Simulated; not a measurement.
# In2HgSb4, a composed functional: a self-consistent calculation at fixed positions

Program: an electronic-structure code (development build), plane waves with its own PAW datasets. The cell is a slab in vacuum. It was generated, and needn't be a real material.

## Input

Lengths are in Å, energies in eV and positions fractional. Keys for the starting density, mixing and convergence are left out.

```yaml
crystal:
  lattice:
    - [5.770209, 0.0, 0.0]
    - [0.125655, 5.868935, 0.0]
    - [0.0, 0.0, 21.53075431]
  atoms:
    - { symbol: In, position: [0.93285, 0.430282, 0.4737953] }
    - { symbol: Hg, position: [0.448306, 0.453819, 0.60000768] }
    - { symbol: Sb, position: [0.671365, 0.718526, 0.5251727] }
    - { symbol: Sb, position: [0.675882, 0.164036, 0.39862911] }
    - { symbol: Sb, position: [0.199615, 0.146801, 0.52455018] }
    - { symbol: Sb, position: [0.259524, 0.729443, 0.39478413] }
    - { symbol: In, position: [0.936361, 0.91775, 0.60521588] }
kpoints:
  mp_grid: { grid: [3, 3, 1], shift: [0.0, 0.0, 0.0] }
magnetization:
  spin_polarized: false
scf:
  occupations: { method: fermi_dirac, width: 0.0124 }
  lower_state_search: "off"
hamiltonian:
  pseudopotentials: { kind: paw }
  xc: { exchange: slater, correlation: lyp }
efield:
  axis: 3
  dipole_correction: true
  amplitude: -0.284
basis:
  ecutwfc: 420
```

## Result

- Free energy: -49297.0993 eV per cell, -7042.4428 eV per atom (its zero depends on the PAW datasets)
- Energy extrapolated to zero smearing: -49297.0946 eV per cell
- Valence electrons: 106
- k-points at the start of the run: 5
- Spin: not polarised

Electrons near each atom are the smooth valence density's integral over a sphere (radii in Å: In 1.40, Hg 1.40, Sb 1.40). The spheres may overlap, only waves up to 11 Å⁻¹ are summed, and the values aren't ionic charges.

| Atom | Electrons |
|---|---|
| In 1 | 11.80 |
| Hg 2 | 18.57 |
| Sb 3 | 13.29 |
| Sb 4 | 12.89 |
| Sb 5 | 13.19 |
| Sb 6 | 12.79 |
| In 7 | 11.50 |

Long-wave Fourier components of the smooth valence density, as its integral over the cell times exp(-iG·r), in electrons:

| h k l | d, Å | Re | Im |
|---|---|---|---|
| 0 0 1 | 21.531 | -91.6 | 4.19 |
| 0 0 2 | 10.765 | 55.5 | -7.59 |
| 0 0 3 | 7.177 | -14.1 | 9.66 |
| 0 1 0 | 5.869 | -6.99 | -0.21 |
| 1 0 0 | 5.769 | -4.93 | 1.00 |
| 0 1 1 | 5.662 | 6.30 | -3.51 |
| 0 1 -1 | 5.662 | 6.96 | 5.28 |
| 1 0 1 | 5.572 | 3.22 | -3.12 |
| 1 0 -1 | 5.572 | 2.28 | 0.11 |
| 0 0 4 | 5.383 | -15.6 | -10.2 |
| 0 1 2 | 5.153 | -4.56 | 3.94 |
| 0 1 -2 | 5.153 | -6.52 | -8.76 |
| 1 0 2 | 5.085 | 1.45 | 6.30 |
| 1 0 -2 | 5.085 | 4.18 | -0.84 |

This state isn't known to be the ground state.
